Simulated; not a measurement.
# YPb3, a composed functional: a self-consistent calculation at fixed positions

Program: an electronic-structure code (development build), plane waves with its own PAW datasets. The cell matches entry 1522335 of the Crystallography Open Database, at 1.016 times its volume per atom.

## Input

Lengths are in Å, energies in eV and positions fractional. Keys for the starting density, mixing and convergence are left out.

```yaml
crystal:
  lattice:
    - [4.839105, 0.0, 0.0]
    - [0.0, 4.839105, 0.0]
    - [0.0, 0.0, 4.839105]
  atoms:
    - { symbol: "Y", position: [0.0, 0.0, 0.0] }
    - { symbol: Pb, position: [0.0, 0.5, 0.5] }
    - { symbol: Pb, position: [0.5, 0.0, 0.5] }
    - { symbol: Pb, position: [0.5, 0.5, 0.0] }
kpoints:
  mp_grid: { grid: [4, 4, 4], shift: [0.0, 0.0, 0.0] }
magnetization:
  spin_polarized: false
scf:
  occupations: { method: gaussian, width: 0.0239 }
  lower_state_search: "off"
hamiltonian:
  pseudopotentials: { kind: paw }
  xc:
    exchange: { pbe: { weight: 1.0, kappa: 1.3, mu: 0.2707 } }
    correlation: pbesol
basis:
  ecutwfc: 420
```

## Result

- Free energy: -39970.5737 eV per cell, -9992.6434 eV per atom (its zero depends on the PAW datasets)
- Energy extrapolated to zero smearing: -39970.5726 eV per cell
- Valence electrons: 53
- k-points at the start of the run: 10
- Spin: not polarised

Electrons near each atom are the smooth valence density's integral over a sphere (radii in Å: Y 1.40, Pb 1.40). The spheres may overlap, only waves up to 11 Å⁻¹ are summed, and the values aren't ionic charges.

| Atom | Electrons |
|---|---|
| Y 1 | 8.80 |
| Pb 2 | 12.09 |
| Pb 3 | 12.09 |
| Pb 4 | 12.09 |

Long-wave Fourier components of the smooth valence density, as its integral over the cell times exp(-iG·r), in electrons:

| h k l | d, Å | Re | Im |
|---|---|---|---|
| 0 0 1 | 4.839 | -2.87 | 0.00 |
| 0 1 0 | 4.839 | -2.87 | 0.00 |
| 1 0 0 | 4.839 | -2.87 | 0.00 |
| 0 1 1 | 3.422 | -2.60 | 0.00 |
| 0 1 -1 | 3.422 | -2.60 | 0.00 |
| 1 0 1 | 3.422 | -2.60 | 0.00 |
| 1 0 -1 | 3.422 | -2.60 | 0.00 |
| 1 1 0 | 3.422 | -2.60 | 0.00 |
| 1 -1 0 | 3.422 | -2.60 | 0.00 |
| 1 1 1 | 2.794 | 25.5 | 0.00 |
| 1 1 -1 | 2.794 | 25.5 | 0.00 |
| 1 -1 1 | 2.794 | 25.5 | 0.00 |
| 1 -1 -1 | 2.794 | 25.5 | 0.00 |
| 0 0 2 | 2.420 | 21.1 | 0.00 |

This state isn't known to be the ground state.
